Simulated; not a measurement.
# In4Y2As4, r2SCAN: a self-consistent calculation at fixed positions

Program: an electronic-structure code (development build), plane waves with its own PAW datasets. The cell is a known structure type with other elements put in, then strained and with its atoms displaced. It was generated, and needn't be a real material.

## Input

Lengths are in Å, energies in eV and positions fractional. Keys for the starting density, mixing and convergence are left out.

```yaml
crystal:
  lattice:
    - [2.122676, 3.615749, 0.026935]
    - [-2.091908, 3.597985, 0.001495]
    - [0.109118, 0.070403, 18.254542]
  atoms:
    - { symbol: In, position: [0.433518, 0.293188, 0.168983] }
    - { symbol: In, position: [0.708936, 0.629329, 0.680192] }
    - { symbol: In, position: [0.359299, 0.323183, 0.318302] }
    - { symbol: In, position: [0.666817, 0.651219, 0.820215] }
    - { symbol: "Y", position: [0.976847, 0.044493, 0.987061] }
    - { symbol: "Y", position: [0.046934, 0.921405, 0.50251] }
    - { symbol: As, position: [0.420885, 0.265763, 0.597963] }
    - { symbol: As, position: [0.632283, 0.661714, 0.10853] }
    - { symbol: As, position: [0.369732, 0.33089, 0.879606] }
    - { symbol: As, position: [0.611936, 0.686187, 0.369613] }
kpoints:
  mp_grid: { grid: [5, 5, 1], shift: [0.5, 0.5, 0.5] }
magnetization:
  spin_polarized: false
scf:
  occupations: { method: fermi_dirac }
  lower_state_search: "off"
hamiltonian:
  pseudopotentials: { kind: paw }
  xc: r2scan
basis:
  ecutwfc: 500
```

## Result

- Free energy: -49628.8890 eV per cell, -4962.8889 eV per atom (its zero depends on the PAW datasets)
- Energy extrapolated to zero smearing: -49628.7660 eV per cell
- Valence electrons: 134
- k-points at the start of the run: 13
- Spin: not polarised

Electrons near each atom are the smooth valence density's integral over a sphere (radii in Å: In 1.40, Y 1.40, As 1.40). The spheres may overlap, only waves up to 11 Å⁻¹ are summed, and the values aren't ionic charges.

| Atom | Electrons |
|---|---|
| In 1 | 11.61 |
| In 2 | 11.47 |
| In 3 | 11.61 |
| In 4 | 11.61 |
| Y 5 | 8.70 |
| Y 6 | 8.72 |
| As 7 | 14.15 |
| As 8 | 14.27 |
| As 9 | 14.24 |
| As 10 | 14.25 |

Long-wave Fourier components of the smooth valence density, as its integral over the cell times exp(-iG·r), in electrons:

| h k l | d, Å | Re | Im |
|---|---|---|---|
| 0 0 1 | 18.253 | 0.97 | -0.06 |
| 0 0 2 | 9.127 | -2.47 | 1.23 |
| 0 0 3 | 6.084 | -1.43 | 3.46 |
| 0 0 4 | 4.563 | -40.8 | -12.2 |
| 1 0 0 | 3.652 | -42.1 | 6.86 |
| 0 0 5 | 3.651 | -5.13 | 11.0 |
| 0 1 0 | 3.626 | -22.9 | -2.61 |
| 1 1 0 | 3.607 | -15.2 | 1.04 |
| 1 0 1 | 3.591 | -4.23 | 10.0 |
| 1 0 -1 | 3.571 | 4.58 | -3.37 |
| 0 1 -1 | 3.560 | -3.86 | -1.49 |
| 0 1 1 | 3.552 | -2.83 | -4.03 |
| 1 1 1 | 3.543 | 2.68 | -6.00 |
| 1 1 -1 | 3.533 | 1.88 | -0.24 |

This state isn't known to be the ground state.
